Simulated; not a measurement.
# Sn4Cu4Gd3, PBE: a self-consistent calculation at fixed positions

Program: an electronic-structure code (development build), plane waves with its own PAW datasets. The cell matches entry 1525307 of the Crystallography Open Database, at 0.989 times its volume per atom.

## Input

Lengths are in Å, energies in eV and positions fractional. Keys for the starting density, mixing and convergence are left out.

```yaml
crystal:
  lattice:
    - [0.0, 0.0, 4.458082]
    - [0.0, -6.921288, 0.0]
    - [7.342284, 3.460644, -2.229041]
  atoms:
    - { symbol: Sn, position: [0.5, 0.799, 0.0] }
    - { symbol: Sn, position: [0.5, 0.201, 0.0] }
    - { symbol: Cu, position: [0.327, 0.141, 0.654] }
    - { symbol: Cu, position: [0.673, 0.859, 0.346] }
    - { symbol: Cu, position: [0.327, 0.513, 0.654] }
    - { symbol: Cu, position: [0.673, 0.487, 0.346] }
    - { symbol: Gd, position: [0.0, 0.5, 0.0] }
    - { symbol: Gd, position: [0.129, 0.129, 0.258] }
    - { symbol: Gd, position: [0.871, 0.871, 0.742] }
    - { symbol: Sn, position: [0.215, 0.715, 0.43] }
    - { symbol: Sn, position: [0.785, 0.285, 0.57] }
kpoints:
  mp_grid: { grid: [4, 3, 3], shift: [0.5, 0.0, 0.0] }
magnetization:
  spin_polarized: false
scf:
  occupations: { method: fermi_dirac }
  lower_state_search: "off"
hamiltonian:
  pseudopotentials: { kind: paw }
  xc: pbe
basis:
  ecutwfc: 420
```

## Result

- Free energy: -78578.3879 eV per cell, -7143.4898 eV per atom (its zero depends on the PAW datasets)
- Energy extrapolated to zero smearing: -78577.0648 eV per cell
- Valence electrons: 186
- k-points at the start of the run: 12
- Spin: not polarised

Electrons near each atom are the smooth valence density's integral over a sphere (radii in Å: Sn 1.40, Cu 1.40, Gd 1.40). The spheres may overlap, only waves up to 11 Å⁻¹ are summed, and the values aren't ionic charges.

| Atom | Electrons |
|---|---|
| Sn 1 | 12.52 |
| Sn 2 | 12.52 |
| Cu 3 | 18.60 |
| Cu 4 | 18.60 |
| Cu 5 | 18.60 |
| Cu 6 | 18.60 |
| Gd 7 | 15.92 |
| Gd 8 | 15.90 |
| Gd 9 | 15.90 |
| Sn 10 | 12.49 |
| Sn 11 | 12.49 |

Long-wave Fourier components of the smooth valence density, as its integral over the cell times exp(-iG·r), in electrons:

| h k l | d, Å | Re | Im |
|---|---|---|---|
| 0 0 1 | 7.342 | -24.1 | 0.00 |
| 0 1 0 | 6.261 | -4.98 | 0.00 |
| 0 1 -1 | 6.261 | -4.98 | 0.00 |
| 1 0 0 | 4.266 | -15.3 | 0.00 |
| 1 0 -1 | 4.266 | -15.3 | 0.00 |
| 0 1 1 | 3.996 | 11.2 | 0.00 |
| 0 1 -2 | 3.996 | 11.2 | 0.00 |
| 1 1 -1 | 3.748 | 12.0 | 0.00 |
| 1 -1 0 | 3.748 | 12.0 | 0.00 |
| 0 0 2 | 3.671 | -3.31 | 0.00 |
| 0 2 -1 | 3.461 | -4.30 | 0.00 |
| 1 1 0 | 3.338 | -15.4 | 0.00 |
| 1 1 -2 | 3.338 | -15.4 | 0.00 |
| 1 -1 1 | 3.338 | -15.4 | 0.00 |

This state isn't known to be the ground state.
